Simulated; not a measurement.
# F16Al12Sr3Ca, a composed functional: a self-consistent calculation at fixed positions

Program: an electronic-structure code (development build), plane waves with its own PAW datasets. The cell is a crystal's, with a point defect. It was generated, and needn't be a real material.

## Input

Lengths are in Å, energies in eV and positions fractional. Keys for the starting density, mixing and convergence are left out.

```yaml
crystal:
  lattice:
    - [7.769178, 4.506541, -0.068087]
    - [-2.589423, 4.506016, -0.01111]
    - [5.123949, -0.056622, 10.005296]
  atoms:
    - { symbol: F, position: [0.202027, 0.134113, 0.253359] }
    - { symbol: F, position: [0.700078, 0.609982, 0.256171] }
    - { symbol: F, position: [0.285228, 0.380796, 0.744136] }
    - { symbol: F, position: [0.797457, 0.860213, 0.737163] }
    - { symbol: Al, position: [0.986148, 0.992863, 0.004974] }
    - { symbol: Al, position: [0.494356, 0.501416, 0.004983] }
    - { symbol: Al, position: [0.249792, 0.716447, 0.493367] }
    - { symbol: Al, position: [0.749324, 0.248218, 0.501107] }
    - { symbol: F, position: [0.330492, 0.658841, 0.002263] }
    - { symbol: F, position: [0.831568, 0.18268, 0.010162] }
    - { symbol: F, position: [0.424163, 0.921197, 0.50956] }
    - { symbol: F, position: [0.907567, 0.433969, 0.509402] }
    - { symbol: F, position: [0.008939, 0.646344, 0.99083] }
    - { symbol: F, position: [0.506523, 0.162815, 0.998003] }
    - { symbol: F, position: [0.086355, 0.907837, 0.500787] }
    - { symbol: F, position: [0.578669, 0.399677, 0.496546] }
    - { symbol: F, position: [0.166886, 0.153674, 0.005899] }
    - { symbol: F, position: [0.673183, 0.673457, 0.997544] }
    - { symbol: F, position: [0.249371, 0.414062, 0.489475] }
    - { symbol: F, position: [0.748254, 0.899237, 0.51067] }
    - { symbol: Sr, position: [0.03976, 0.628916, 0.260629] }
    - { symbol: Ca, position: [0.53667, 0.101141, 0.247401] }
    - { symbol: Sr, position: [0.46067, 0.886515, 0.751273] }
    - { symbol: Sr, position: [0.950963, 0.376401, 0.752027] }
    - { symbol: Al, position: [0.379534, 0.282244, 0.572823] }
    - { symbol: Al, position: [0.887628, 0.787778, 0.572132] }
    - { symbol: Al, position: [0.208132, 0.473364, 0.922367] }
    - { symbol: Al, position: [0.698189, 0.957423, 0.925813] }
    - { symbol: Al, position: [0.283958, 0.026157, 0.070393] }
    - { symbol: Al, position: [0.803763, 0.534907, 0.070235] }
    - { symbol: Al, position: [0.11247, 0.222491, 0.428247] }
    - { symbol: Al, position: [0.619167, 0.721917, 0.432014] }
kpoints:
  mp_grid: { grid: [3, 4, 2], shift: [0.0, 0.0, 0.0] }
magnetization:
  spin_polarized: false
scf:
  occupations: { method: methfessel_paxton, width: 0.0293 }
  lower_state_search: "off"
hamiltonian:
  pseudopotentials: { kind: paw }
  xc: { exchange: r2scan, correlation: pbe }
total_charge: -1
basis:
  ecutwfc: 500
```

## Result

- Free energy: -31895.4695 eV per cell, -996.7334 eV per atom (its zero depends on the PAW datasets)
- Energy extrapolated to zero smearing: -31895.4693 eV per cell
- Valence electrons: 189
- k-points at the start of the run: 14
- Spin: not polarised

Electrons near each atom are the smooth valence density's integral over a sphere (radii in Å: F 0.96, Al 1.40, Sr 1.40, Ca 1.40). The spheres may overlap, only waves up to 11 Å⁻¹ are summed, and the values aren't ionic charges.

| Atom | Electrons |
|---|---|
| F 1 | 6.86 |
| F 2 | 6.84 |
| F 3 | 6.88 |
| F 4 | 6.88 |
| Al 5 | 3.77 |
| Al 6 | 3.78 |
| Al 7 | 4.35 |
| Al 8 | 3.61 |
| F 9 | 6.96 |
| F 10 | 6.95 |
| F 11 | 6.90 |
| F 12 | 6.94 |
| F 13 | 6.94 |
| F 14 | 6.91 |
| F 15 | 6.92 |
| F 16 | 6.92 |
| F 17 | 6.92 |
| F 18 | 6.92 |
| F 19 | 6.99 |
| F 20 | 6.93 |
| Sr 21 | 8.14 |
| Ca 22 | 8.44 |
| Sr 23 | 8.14 |
| Sr 24 | 8.14 |
| Al 25 | 3.58 |
| Al 26 | 4.30 |
| Al 27 | 3.44 |
| Al 28 | 3.20 |
| Al 29 | 3.55 |
| Al 30 | 3.34 |
| Al 31 | 3.37 |
| Al 32 | 3.48 |

Long-wave Fourier components of the smooth valence density, as its integral over the cell times exp(-iG·r), in electrons:

| h k l | d, Å | Re | Im |
|---|---|---|---|
| 0 0 1 | 10.033 | -1.50 | 0.30 |
| 1 0 0 | 8.244 | 0.01 | 0.57 |
| 1 0 1 | 8.151 | -1.31 | 0.10 |
| 1 0 -1 | 5.404 | 1.19 | -1.24 |
| 1 0 2 | 5.326 | 2.30 | 0.70 |
| 0 1 -1 | 5.036 | 1.90 | -0.77 |
| 0 1 0 | 5.026 | -0.87 | 0.80 |
| 0 0 2 | 5.016 | 34.4 | -1.23 |
| 1 1 0 | 4.506 | -27.3 | 0.86 |
| 2 0 1 | 4.490 | -26.2 | -1.23 |
| 1 -1 1 | 4.490 | -24.3 | 0.94 |
| 1 1 -1 | 4.128 | 4.80 | -0.87 |
| 2 0 0 | 4.122 | -2.18 | -1.31 |
| 0 1 -2 | 4.112 | -0.69 | 4.29 |

This state isn't known to be the ground state.
